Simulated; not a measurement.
# Pt2H8Lu4, PBE: a self-consistent calculation at fixed positions

Program: an electronic-structure code (development build), plane waves with its own PAW datasets. The cell is disordered. It was generated, and needn't be a real material.

## Input

Lengths are in Å, energies in eV and positions fractional. Keys for the starting density, mixing and convergence are left out.

```yaml
crystal:
  lattice:
    - [5.862943, -0.484857, 0.570291]
    - [-1.060279, 5.416603, -2.140049]
    - [-1.667929, 0.748789, 5.962028]
  atoms:
    - { symbol: Pt, position: [0.350597, 0.562579, 0.249677] }
    - { symbol: Pt, position: [0.984153, 0.140478, 0.237288] }
    - { symbol: H, position: [0.268489, 0.819195, 0.538493] }
    - { symbol: H, position: [0.210127, 0.386352, 0.516017] }
    - { symbol: H, position: [0.773062, 0.304709, 0.539121] }
    - { symbol: H, position: [0.130854, 0.233331, 0.843263] }
    - { symbol: H, position: [0.855524, 0.715174, 0.061801] }
    - { symbol: H, position: [0.512371, 0.75378, 0.808661] }
    - { symbol: H, position: [0.192755, 0.001427, 0.744349] }
    - { symbol: H, position: [0.50577, 0.725782, 0.014407] }
    - { symbol: Lu, position: [0.101165, 0.610515, 0.803874] }
    - { symbol: Lu, position: [0.777615, 0.931984, 0.60847] }
    - { symbol: Lu, position: [0.465226, 0.096277, 0.20829] }
    - { symbol: Lu, position: [0.521688, 0.347435, 0.780209] }
kpoints:
  mp_grid: { grid: [4, 4, 3], shift: [0.5, 0.5, 0.5] }
magnetization:
  spin_polarized: false
scf:
  occupations: { method: cold, width: 0.165 }
  lower_state_search: "off"
hamiltonian:
  pseudopotentials: { kind: paw }
  xc: pbe
basis:
  ecutwfc: 420
```

## Result

- Free energy: -84101.8924 eV per cell, -6007.2780 eV per atom (its zero depends on the PAW datasets)
- Energy extrapolated to zero smearing: -84101.8931 eV per cell
- Valence electrons: 144
- k-points at the start of the run: 24
- Spin: not polarised

Electrons near each atom are the smooth valence density's integral over a sphere (radii in Å: Pt 1.40, H 0.66, Lu 1.40). The spheres may overlap, only waves up to 11 Å⁻¹ are summed, and the values aren't ionic charges.

| Atom | Electrons |
|---|---|
| Pt 1 | 16.83 |
| Pt 2 | 16.81 |
| H 3 | 0.53 |
| H 4 | 0.59 |
| H 5 | 0.63 |
| H 6 | 0.60 |
| H 7 | 0.53 |
| H 8 | 0.62 |
| H 9 | 0.61 |
| H 10 | 0.57 |
| Lu 11 | 22.85 |
| Lu 12 | 22.77 |
| Lu 13 | 22.80 |
| Lu 14 | 22.81 |

Long-wave Fourier components of the smooth valence density, as its integral over the cell times exp(-iG·r), in electrons:

| h k l | d, Å | Re | Im |
|---|---|---|---|
| 0 0 1 | 5.928 | 1.28 | 6.41 |
| 0 1 0 | 5.482 | 4.05 | -12.1 |
| 1 0 0 | 5.478 | -15.3 | -5.59 |
| 1 -1 0 | 4.746 | -1.64 | 9.52 |
| 0 1 -1 | 4.661 | 0.98 | 18.8 |
| 1 0 -1 | 4.649 | 11.2 | -30.8 |
| 1 -1 1 | 3.710 | 3.07 | -18.0 |
| 1 -1 -1 | 3.700 | -30.5 | -18.2 |
| 1 0 1 | 3.597 | -20.2 | -6.96 |
| 0 1 1 | 3.593 | -31.2 | -30.6 |
| 1 1 -1 | 3.409 | 33.9 | -7.72 |
| 1 1 0 | 3.356 | 5.21 | 50.5 |
| 0 0 2 | 2.964 | -60.3 | -10.3 |
| 0 1 -2 | 2.940 | 12.5 | 53.1 |

This state isn't known to be the ground state.
